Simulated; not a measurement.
# Al, PBE: a self-consistent calculation at fixed positions

Program: an electronic-structure code (development build), plane waves with its own PAW datasets. The system is an isolated atom, molecule or cluster in a periodic box.

## Input

Lengths are in Å, energies in eV and positions fractional. Keys for the starting density, mixing and convergence are left out.

```yaml
crystal:
  lattice:
    - [5.269819, 0.0, 0.0]
    - [0.0, 8.802827, 0.0]
    - [0.0, 0.0, 8.972776]
  atoms:
    - { symbol: Al, position: [0.761126, 0.638767, 0.367191] }
kpoints:
  mp_grid: { grid: [1, 1, 1], shift: [0.0, 0.0, 0.0] }
magnetization:
  spin_polarized: false
scf:
  occupations: { method: fermi_dirac }
  lower_state_search: "off"
hamiltonian:
  pseudopotentials: { kind: paw }
  xc: pbe
basis:
  ecutwfc: 420
```

## Result

- Free energy: -534.2680 eV per cell, -534.2680 eV per atom (its zero depends on the PAW datasets)
- Energy extrapolated to zero smearing: -534.1554 eV per cell
- Valence electrons: 3
- k-points at the start of the run: 1
- Spin: not polarised

Electrons near each atom are the smooth valence density's integral over a sphere (radii in Å: Al 1.40). The spheres may overlap, only waves up to 11 Å⁻¹ are summed, and the values aren't ionic charges.

| Atom | Electrons |
|---|---|
| Al 1 | 1.50 |

Long-wave Fourier components of the smooth valence density, as its integral over the cell times exp(-iG·r), in electrons:

| h k l | d, Å | Re | Im |
|---|---|---|---|
| 0 0 1 | 8.973 | -1.59 | -1.75 |
| 0 1 0 | 8.803 | -1.51 | 1.80 |
| 0 1 1 | 6.284 | 1.87 | -0.07 |
| 0 1 -1 | 6.284 | -0.25 | -1.85 |
| 1 0 0 | 5.270 | 0.12 | 1.69 |
| 1 0 1 | 4.544 | 0.95 | -0.99 |
| 1 0 -1 | 4.544 | -1.08 | -0.85 |
| 1 1 0 | 4.521 | -1.10 | -0.80 |
| 1 -1 0 | 4.521 | 0.98 | -0.95 |
| 0 0 2 | 4.486 | -0.12 | 1.18 |
| 0 2 0 | 4.401 | -0.20 | -1.14 |
| 1 1 1 | 4.038 | 0.12 | 1.10 |
| 1 1 -1 | 4.038 | 1.08 | -0.23 |
| 1 -1 1 | 4.038 | -1.10 | -0.07 |

This state isn't known to be the ground state.
